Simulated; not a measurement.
# CrF6K2Eu, a composed functional: a self-consistent calculation at fixed positions

Program: an electronic-structure code (development build), plane waves with its own PAW datasets. The cell is a known structure type with other elements put in, at an estimated volume. It was generated, and needn't be a real material.

## Input

Lengths are in Å, energies in eV and positions fractional. Keys for the starting density, mixing and convergence are left out.

```yaml
crystal:
  lattice:
    - [0.0, 4.289088, 4.289088]
    - [4.289088, 0.0, 4.289088]
    - [4.289088, 4.289088, 0.0]
  atoms:
    - { symbol: Cr, position: [0.0, 0.0, 0.0] }
    - { symbol: F, position: [0.7707, 0.2293, 0.2293] }
    - { symbol: F, position: [0.2293, 0.7707, 0.2293] }
    - { symbol: F, position: [0.2293, 0.7707, 0.7707] }
    - { symbol: F, position: [0.7707, 0.2293, 0.7707] }
    - { symbol: F, position: [0.2293, 0.2293, 0.7707] }
    - { symbol: F, position: [0.7707, 0.7707, 0.2293] }
    - { symbol: K, position: [0.25, 0.25, 0.25] }
    - { symbol: K, position: [0.75, 0.75, 0.75] }
    - { symbol: Eu, position: [0.5, 0.5, 0.5] }
kpoints:
  mp_grid: { grid: [4, 4, 4], shift: [0.0, 0.0, 0.0] }
magnetization:
  spin_polarized: false
scf:
  occupations: { method: fermi_dirac }
  lower_state_search: "off"
hamiltonian:
  pseudopotentials: { kind: paw }
  xc: { exchange: { pbe: 0.32, rpbe: 0.68 }, correlation: pbe }
basis:
  ecutwfc: 420
```

## Result

- Free energy: -20097.2259 eV per cell, -2009.7226 eV per atom (its zero depends on the PAW datasets)
- Energy extrapolated to zero smearing: -20096.6558 eV per cell
- Valence electrons: 91
- k-points at the start of the run: 8
- Spin: not polarised

Electrons near each atom are the smooth valence density's integral over a sphere (radii in Å: Cr 1.40, F 0.96, K 1.40, Eu 1.40). The spheres may overlap, only waves up to 11 Å⁻¹ are summed, and the values aren't ionic charges.

| Atom | Electrons |
|---|---|
| Cr 1 | 14.13 |
| F 2 | 6.74 |
| F 3 | 6.74 |
| F 4 | 6.74 |
| F 5 | 6.74 |
| F 6 | 6.74 |
| F 7 | 6.74 |
| K 8 | 7.82 |
| K 9 | 7.82 |
| Eu 10 | 14.97 |

Long-wave Fourier components of the smooth valence density, as its integral over the cell times exp(-iG·r), in electrons:

| h k l | d, Å | Re | Im |
|---|---|---|---|
| 0 0 1 | 4.953 | 3.54 | 0.00 |
| 0 1 0 | 4.953 | 3.54 | 0.00 |
| 1 0 0 | 4.953 | 3.54 | 0.00 |
| 1 1 1 | 4.953 | 3.54 | 0.00 |
| 0 1 1 | 4.289 | 23.8 | 0.00 |
| 1 0 1 | 4.289 | 23.8 | 0.00 |
| 1 1 0 | 4.289 | 23.8 | 0.00 |
| 0 1 -1 | 3.033 | 19.2 | 0.00 |
| 1 0 -1 | 3.033 | 19.2 | 0.00 |
| 1 1 2 | 3.033 | 19.2 | 0.00 |
| 1 -1 0 | 3.033 | 19.2 | 0.00 |
| 1 2 1 | 3.033 | 19.2 | 0.00 |
| 2 1 1 | 3.033 | 19.2 | 0.00 |
| 0 1 2 | 2.586 | -1.23 | 0.00 |

This state isn't known to be the ground state.
